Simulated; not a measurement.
# Eu3SbO, PBE with spin-orbit coupling: a self-consistent calculation at fixed positions

Program: an electronic-structure code (development build), plane waves with its own PAW datasets. The cell is a known structure type with other elements put in, then strained and with its atoms displaced. It was generated, and needn't be a real material.

## Input

Lengths are in Å, energies in eV and positions fractional. Keys for the starting density, mixing and convergence are left out.

```yaml
crystal:
  lattice:
    - [5.243966, -0.052928, 0.05764]
    - [-0.052928, 5.22826, -0.006259]
    - [0.05764, -0.006259, 5.098824]
  atoms:
    - { symbol: Eu, position: [0.520138, 0.012658, 0.999324], spin: 7, spin_axis: [0.0113, -0.00123, 0.99994] }
    - { symbol: Eu, position: [0.985109, 0.497548, 0.987491], spin: 7, spin_axis: [0.0113, -0.00123, 0.99994] }
    - { symbol: Eu, position: [0.99476, 0.001178, 0.498344], spin: 7, spin_axis: [0.0113, -0.00123, 0.99994] }
    - { symbol: Sb, position: [0.509257, 0.491396, 0.517479] }
    - { symbol: O, position: [0.980194, 0.975646, 0.001995] }
kpoints:
  mp_grid: { grid: [4, 4, 4], shift: [0.5, 0.0, 0.5] }
magnetization:
  noncollinear: true
  spin_orbit: true
scf:
  occupations: { method: fermi_dirac, width: 0.0372 }
hamiltonian:
  pseudopotentials: { kind: paw_fr }
  xc: pbe
basis:
  ecutwfc: 420
```

## Result

- Free energy: -33386.9505 eV per cell, -6677.3901 eV per atom (its zero depends on the PAW datasets)
- Energy extrapolated to zero smearing: -33386.9432 eV per cell
- Valence electrons: 72
- k-points at the start of the run: 64
- Spin: spinor wavefunctions
- Total spin moment of the cell: about (-19.5, 4.8, -8.3) μB

Electrons near each atom are the smooth valence density's integral over a sphere (radii in Å: Eu 1.40, Sb 1.40, O 0.95). The spheres may overlap, only waves up to 11 Å⁻¹ are summed, and the values aren't ionic charges. The spin moments are the program's own, under a smooth weight round each atom that overlaps its neighbours', so an atom can show some of a neighbour's spin and they needn't add up to the total.

| Atom | Electrons | Spin moment (x, y, z), μB |
|---|---|---|
| Eu 1 | 14.84 | -5.79, 1.45, -2.52 |
| Eu 2 | 14.83 | -5.83, 1.40, -2.47 |
| Eu 3 | 14.83 | -5.84, 1.41, -2.44 |
| Sb 4 | 13.07 | 0.06, -0.01, 0.02 |
| O 5 | 5.60 | -0.05, 0.01, -0.02 |

Long-wave Fourier components of the smooth valence density, as its integral over the cell times exp(-iG·r), in electrons:

| h k l | d, Å | Re | Im |
|---|---|---|---|
| 1 0 0 | 5.242 | 6.77 | 4.89 |
| 0 1 0 | 5.228 | 6.68 | -1.24 |
| 0 0 1 | 5.098 | 6.72 | 2.27 |
| 1 -1 0 | 3.740 | 4.02 | -1.21 |
| 1 0 1 | 3.696 | 3.81 | 1.69 |
| 1 1 0 | 3.665 | 4.17 | 2.73 |
| 0 1 -1 | 3.654 | 3.81 | 2.48 |
| 0 1 1 | 3.646 | 3.99 | -1.82 |
| 1 0 -1 | 3.615 | 4.08 | 2.60 |
| 1 -1 1 | 3.041 | -33.6 | 0.16 |
| 1 1 1 | 2.996 | -33.2 | 1.98 |
| 1 -1 -1 | 2.991 | -33.4 | 0.15 |
| 1 1 -1 | 2.956 | -33.0 | 1.94 |
| 2 0 0 | 2.621 | 37.1 | 0.14 |

This state isn't known to be the ground state.
